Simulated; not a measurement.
# Bi2Te2S, Hartree-Fock: a self-consistent calculation at fixed positions

Program: an electronic-structure code (development build), plane waves with its own PAW datasets. The cell is strained, with displaced atoms. It was generated, and needn't be a real material.

## Input

Lengths are in Å, energies in eV and positions fractional. Keys for the starting density, mixing and convergence are left out.

```yaml
crystal:
  lattice:
    - [0.901255, -4.214844, -0.004381]
    - [0.907025, -2.013427, -3.704961]
    - [9.37911, 4.214787, -0.011686]
  atoms:
    - { symbol: Bi, position: [0.740674, 0.575114, 0.164809] }
    - { symbol: Bi, position: [0.207152, 0.408046, 0.817805] }
    - { symbol: Te, position: [0.606816, 0.175094, 0.361533] }
    - { symbol: Te, position: [0.471455, 0.761492, 0.641073] }
    - { symbol: S, position: [0.980664, 0.00353, 0.996156] }
kpoints:
  mp_grid: { grid: [3, 3, 1], shift: [0, 0, 0] }
magnetization:
  spin_polarized: false
scf:
  occupations: { method: fermi_dirac, width: 0.0572 }
hamiltonian:
  pseudopotentials: { kind: paw }
  xc: hf
basis:
  ecutwfc: 420
```

## Result

The hybrid ran on the mesh above. Its free energy and density were then corrected to a 5×5×2 mesh, by adding the change that a PBE run showed between the two meshes.

- Free energy: -39244.4154 eV per cell, -7848.8831 eV per atom (its zero depends on the PAW datasets)
- Valence electrons: 68
- k-points at the start of the run: 5
- Spin: not polarised

Electrons near each atom are the smooth valence density's integral over a sphere (radii in Å: Bi 1.40, Te 1.40, S 1.32). The spheres may overlap, only waves up to 11 Å⁻¹ are summed, and the values aren't ionic charges.

| Atom | Electrons |
|---|---|
| Bi 1 | 12.46 |
| Bi 2 | 12.51 |
| Te 3 | 14.04 |
| Te 4 | 14.07 |
| S 5 | 5.34 |

Long-wave Fourier components of the smooth valence density, as its integral over the cell times exp(-iG·r), in electrons:

| h k l | d, Å | Re | Im |
|---|---|---|---|
| 0 0 1 | 9.973 | -0.91 | 0.94 |
| 0 0 2 | 4.986 | -13.1 | -1.02 |
| 1 1 0 | 3.707 | -3.93 | -2.12 |
| 0 1 0 | 3.702 | -6.87 | 0.18 |
| 1 0 -1 | 3.702 | -6.36 | -2.66 |
| 1 1 -1 | 3.624 | -7.14 | 2.30 |
| 0 1 1 | 3.623 | -15.1 | -3.67 |
| 1 0 0 | 3.617 | -13.8 | 5.53 |
| 1 1 1 | 3.343 | 0.27 | -4.93 |
| 1 0 -2 | 3.340 | -0.46 | -3.30 |
| 0 1 -1 | 3.336 | 0.06 | 2.31 |
| 0 0 3 | 3.324 | 4.21 | -3.00 |
| 0 1 2 | 3.170 | 35.0 | 5.67 |
| 1 1 -2 | 3.168 | 37.8 | 1.30 |

This state isn't known to be the ground state.
